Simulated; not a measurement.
# Hg2Cs2Gd2Se6, a composed functional: a self-consistent calculation at fixed positions

Program: an electronic-structure code (development build), plane waves with its own PAW datasets. The cell is a known structure type with other elements put in, at an estimated volume. It was generated, and needn't be a real material.

## Input

Lengths are in Å, energies in eV and positions fractional. Keys for the starting density, mixing and convergence are left out.

```yaml
crystal:
  lattice:
    - [4.288732, 0.0, 0.0]
    - [2.144366, -8.043532, 0.0]
    - [0.0, 0.0, -11.16923]
  atoms:
    - { symbol: Hg, position: [0.45284, 0.09432, 0.75] }
    - { symbol: Hg, position: [0.54716, 0.90568, 0.25] }
    - { symbol: Cs, position: [0.74367, 0.51266, 0.75] }
    - { symbol: Cs, position: [0.25633, 0.48734, 0.25] }
    - { symbol: Gd, position: [0.0, 0.0, 0.0] }
    - { symbol: Gd, position: [0.0, 0.0, 0.5] }
    - { symbol: Se, position: [0.3784, 0.2432, 0.95839] }
    - { symbol: Se, position: [0.6216, 0.7568, 0.45839] }
    - { symbol: Se, position: [0.6216, 0.7568, 0.04161] }
    - { symbol: Se, position: [0.3784, 0.2432, 0.54161] }
    - { symbol: Se, position: [0.06009, 0.87982, 0.75] }
    - { symbol: Se, position: [0.93991, 0.12018, 0.25] }
kpoints:
  mp_grid: { grid: [4, 3, 2], shift: [0.5, 0.5, 0.5] }
magnetization:
  spin_polarized: false
scf:
  occupations: { method: gaussian, width: 0.0328 }
  lower_state_search: "off"
hamiltonian:
  pseudopotentials: { kind: paw }
  xc: { exchange: { b88: 0.8, rpw86: 0.2 }, correlation: lyp }
basis:
  ecutwfc: 420
```

## Result

- Free energy: -90718.2368 eV per cell, -7559.8531 eV per atom (its zero depends on the PAW datasets)
- Energy extrapolated to zero smearing: -90718.2335 eV per cell
- Valence electrons: 190
- k-points at the start of the run: 6
- Spin: not polarised

Electrons near each atom are the smooth valence density's integral over a sphere (radii in Å: Hg 1.40, Cs 1.40, Gd 1.40, Se 1.40). The spheres may overlap, only waves up to 11 Å⁻¹ are summed, and the values aren't ionic charges.

| Atom | Electrons |
|---|---|
| Hg 1 | 18.65 |
| Hg 2 | 18.65 |
| Cs 3 | 6.69 |
| Cs 4 | 6.69 |
| Gd 5 | 15.75 |
| Gd 6 | 15.75 |
| Se 7 | 15.05 |
| Se 8 | 15.05 |
| Se 9 | 15.05 |
| Se 10 | 15.05 |
| Se 11 | 15.06 |
| Se 12 | 15.06 |

Long-wave Fourier components of the smooth valence density, as its integral over the cell times exp(-iG·r), in electrons:

| h k l | d, Å | Re | Im |
|---|---|---|---|
| 0 1 0 | 8.043 | 73.0 | 0.00 |
| 0 1 1 | 6.527 | 13.9 | 0.00 |
| 0 1 -1 | 6.527 | -13.9 | 0.00 |
| 0 0 2 | 5.585 | 3.88 | 0.00 |
| 0 1 2 | 4.587 | -6.08 | 0.00 |
| 0 1 -2 | 4.587 | -6.08 | 0.00 |
| 1 0 0 | 4.144 | -17.0 | 0.00 |
| 1 1 0 | 4.144 | -17.0 | 0.00 |
| 0 2 0 | 4.022 | -3.19 | 0.00 |
| 1 0 1 | 3.885 | 18.0 | 0.00 |
| 1 0 -1 | 3.885 | -18.0 | 0.00 |
| 1 1 1 | 3.885 | -18.0 | 0.00 |
| 1 1 -1 | 3.885 | 18.0 | 0.00 |
| 0 2 1 | 3.784 | 4.63 | 0.00 |

This state isn't known to be the ground state.
